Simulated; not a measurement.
# Ba2F2Zn2Sb2, PBEsol: a self-consistent calculation at fixed positions

Program: an electronic-structure code (development build), plane waves with its own PAW datasets. The cell is strained, with displaced atoms. It was generated, and needn't be a real material.

## Input

Lengths are in Å, energies in eV and positions fractional. Keys for the starting density, mixing and convergence are left out.

```yaml
crystal:
  lattice:
    - [4.444208, -0.014667, -0.02656]
    - [-0.014667, 4.352253, -0.013207]
    - [-0.05852, -0.029099, 9.760956]
  atoms:
    - { symbol: Ba, position: [0.720493, 0.767842, 0.332182] }
    - { symbol: Ba, position: [0.217309, 0.21035, 0.649479] }
    - { symbol: F, position: [0.238466, 0.716091, 0.506255] }
    - { symbol: F, position: [0.758614, 0.15771, 0.493409] }
    - { symbol: Zn, position: [0.253195, 0.726742, 0.016326] }
    - { symbol: Zn, position: [0.746928, 0.251706, 0.98159] }
    - { symbol: Sb, position: [0.266751, 0.282644, 0.189308] }
    - { symbol: Sb, position: [0.7995, 0.687318, 0.823116] }
kpoints:
  mp_grid: { grid: [4, 4, 2], shift: [0.0, 0.5, 0.0] }
magnetization:
  spin_polarized: false
scf:
  occupations: { method: fermi_dirac }
  lower_state_search: "off"
hamiltonian:
  pseudopotentials: { kind: paw }
  xc: pbesol
basis:
  ecutwfc: 420
```

## Result

- Free energy: -32711.9015 eV per cell, -4088.9877 eV per atom (its zero depends on the PAW datasets)
- Energy extrapolated to zero smearing: -32711.8994 eV per cell
- Valence electrons: 88
- k-points at the start of the run: 16
- Spin: not polarised

Electrons near each atom are the smooth valence density's integral over a sphere (radii in Å: Ba 1.40, F 0.96, Zn 1.40, Sb 1.40). The spheres may overlap, only waves up to 11 Å⁻¹ are summed, and the values aren't ionic charges.

| Atom | Electrons |
|---|---|
| Ba 1 | 7.42 |
| Ba 2 | 7.38 |
| F 3 | 6.68 |
| F 4 | 6.71 |
| Zn 5 | 11.16 |
| Zn 6 | 11.18 |
| Sb 7 | 13.25 |
| Sb 8 | 13.27 |

Long-wave Fourier components of the smooth valence density, as its integral over the cell times exp(-iG·r), in electrons:

| h k l | d, Å | Re | Im |
|---|---|---|---|
| 0 0 1 | 9.760 | 11.1 | -0.89 |
| 0 0 2 | 4.880 | 11.7 | 0.94 |
| 1 0 0 | 4.444 | 2.85 | -0.46 |
| 0 1 0 | 4.352 | -4.10 | 0.32 |
| 1 0 -1 | 4.063 | 12.2 | -4.81 |
| 1 0 1 | 4.026 | -12.7 | 6.87 |
| 0 1 -1 | 3.984 | 1.48 | 1.15 |
| 0 1 1 | 3.966 | -16.1 | -1.29 |
| 1 0 -2 | 3.305 | 25.4 | -1.15 |
| 1 0 2 | 3.266 | -26.1 | 2.05 |
| 0 1 -2 | 3.258 | 19.5 | 2.86 |
| 0 0 3 | 3.253 | -5.14 | 3.79 |
| 0 1 2 | 3.238 | -12.0 | -0.19 |
| 1 -1 0 | 3.120 | -3.86 | 1.16 |

This state isn't known to be the ground state.
